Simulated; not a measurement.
# HgCrF6, PBE: a self-consistent calculation at fixed positions

Program: an electronic-structure code (development build), plane waves with its own PAW datasets. The cell is a known structure type with other elements put in, at an estimated volume. It was generated, and needn't be a real material.

## Input

Lengths are in Å, energies in eV and positions fractional. Keys for the starting density, mixing and convergence are left out.

```yaml
crystal:
  lattice:
    - [2.579314, 4.467502, 0.0]
    - [-2.579314, 4.467502, 0.0]
    - [0.0, -2.978334, 4.708672]
  atoms:
    - { symbol: Hg, position: [0.5, 0.5, 0.5] }
    - { symbol: Cr, position: [0.0, 0.0, 0.0] }
    - { symbol: F, position: [0.22, 0.63, 0.775] }
    - { symbol: F, position: [0.925, 0.22, 0.775] }
    - { symbol: F, position: [0.63, 0.925, 0.775] }
    - { symbol: F, position: [0.78, 0.37, 0.225] }
    - { symbol: F, position: [0.075, 0.78, 0.225] }
    - { symbol: F, position: [0.37, 0.075, 0.225] }
kpoints:
  mp_grid: { grid: [4, 4, 4], shift: [0.0, 0.0, 0.0] }
magnetization:
  spin_polarized: false
scf:
  occupations: { method: fermi_dirac }
  lower_state_search: "off"
hamiltonian:
  pseudopotentials: { kind: paw }
  xc: pbe
total_charge: 1
basis:
  ecutwfc: 420
```

## Result

- Free energy: -22045.1939 eV per cell, -2755.6492 eV per atom (its zero depends on the PAW datasets)
- Energy extrapolated to zero smearing: -22045.0733 eV per cell
- Valence electrons: 75
- k-points at the start of the run: 14
- Spin: not polarised

Electrons near each atom are the smooth valence density's integral over a sphere (radii in Å: Hg 1.40, Cr 1.40, F 0.96). The spheres may overlap, only waves up to 11 Å⁻¹ are summed, and the values aren't ionic charges.

| Atom | Electrons |
|---|---|
| Hg 1 | 18.28 |
| Cr 2 | 14.67 |
| F 3 | 6.63 |
| F 4 | 6.63 |
| F 5 | 6.63 |
| F 6 | 6.63 |
| F 7 | 6.63 |
| F 8 | 6.63 |

Long-wave Fourier components of the smooth valence density, as its integral over the cell times exp(-iG·r), in electrons:

| h k l | d, Å | Re | Im |
|---|---|---|---|
| 0 0 1 | 4.709 | 1.17 | 0.00 |
| 0 1 0 | 4.260 | 0.32 | 0.00 |
| 1 0 0 | 4.260 | 0.32 | 0.00 |
| 1 1 -1 | 4.260 | 0.32 | 0.00 |
| 0 1 -1 | 3.776 | 27.7 | 0.00 |
| 1 0 -1 | 3.776 | 27.7 | 0.00 |
| 1 1 0 | 3.776 | 27.7 | 0.00 |
| 1 1 -2 | 2.771 | 18.8 | 0.00 |
| 0 1 1 | 2.771 | 18.8 | 0.00 |
| 1 0 1 | 2.771 | 18.8 | 0.00 |
| 1 2 -1 | 2.579 | 5.25 | 0.00 |
| 1 -1 0 | 2.579 | 5.25 | 0.00 |
| 2 1 -1 | 2.579 | 5.25 | 0.00 |
| 0 1 -2 | 2.388 | -5.30 | 0.00 |

This state isn't known to be the ground state.
